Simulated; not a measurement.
# Mn2P2K2, a composed functional: a self-consistent calculation at fixed positions

Program: an electronic-structure code (development build), plane waves with its own PAW datasets. The cell is a known structure type with other elements put in, then strained and with its atoms displaced. It was generated, and needn't be a real material.

## Input

Lengths are in Å, energies in eV and positions fractional. Keys for the starting density, mixing and convergence are left out.

```yaml
crystal:
  lattice:
    - [4.004895, 0.076941, 0.080605]
    - [0.076941, 4.193696, -0.02858]
    - [0.150307, -0.053295, 7.689123]
  atoms:
    - { symbol: Mn, position: [0.983922, 0.997941, 0.980403] }
    - { symbol: Mn, position: [0.547873, 0.437426, 0.990144] }
    - { symbol: P, position: [0.052362, 0.508376, 0.194384] }
    - { symbol: P, position: [0.569984, 0.940921, 0.802526] }
    - { symbol: K, position: [0.089019, 0.515477, 0.617774] }
    - { symbol: K, position: [0.565069, 0.954319, 0.347852] }
kpoints:
  mp_grid: { grid: [5, 4, 3], shift: [0.5, 0.5, 0.5] }
magnetization:
  spin_polarized: false
scf:
  occupations: { method: fermi_dirac, width: 0.0143 }
  lower_state_search: "off"
hamiltonian:
  pseudopotentials: { kind: paw }
  xc: { exchange: r2scan, correlation: pbesol }
basis:
  ecutwfc: 500
```

## Result

- Free energy: -12429.6322 eV per cell, -2071.6054 eV per atom (its zero depends on the PAW datasets)
- Energy extrapolated to zero smearing: -12429.6313 eV per cell
- Valence electrons: 58
- k-points at the start of the run: 30
- Spin: not polarised

Electrons near each atom are the smooth valence density's integral over a sphere (radii in Å: Mn 1.40, P 1.39, K 1.40). The spheres may overlap, only waves up to 11 Å⁻¹ are summed, and the values aren't ionic charges.

| Atom | Electrons |
|---|---|
| Mn 1 | 14.43 |
| Mn 2 | 14.33 |
| P 3 | 4.49 |
| P 4 | 4.67 |
| K 5 | 7.90 |
| K 6 | 7.93 |

Long-wave Fourier components of the smooth valence density, as its integral over the cell times exp(-iG·r), in electrons:

| h k l | d, Å | Re | Im |
|---|---|---|---|
| 0 0 1 | 7.684 | 20.5 | 1.46 |
| 0 1 0 | 4.191 | 0.49 | -0.83 |
| 1 0 0 | 4.000 | 0.19 | 4.30 |
| 0 0 2 | 3.842 | 17.1 | 3.91 |
| 0 1 -1 | 3.703 | 1.34 | -2.39 |
| 0 1 1 | 3.657 | 2.27 | -8.38 |
| 1 0 1 | 3.608 | 1.73 | 9.59 |
| 1 0 -1 | 3.491 | -1.91 | 1.48 |
| 1 1 0 | 2.950 | 8.15 | 6.60 |
| 0 1 -2 | 2.853 | -0.76 | -16.9 |
| 1 -1 0 | 2.840 | 7.02 | 1.34 |
| 1 0 2 | 2.828 | -3.68 | -5.59 |
| 0 1 2 | 2.811 | -1.98 | 7.47 |
| 1 1 1 | 2.772 | 23.0 | 2.83 |

This state isn't known to be the ground state.
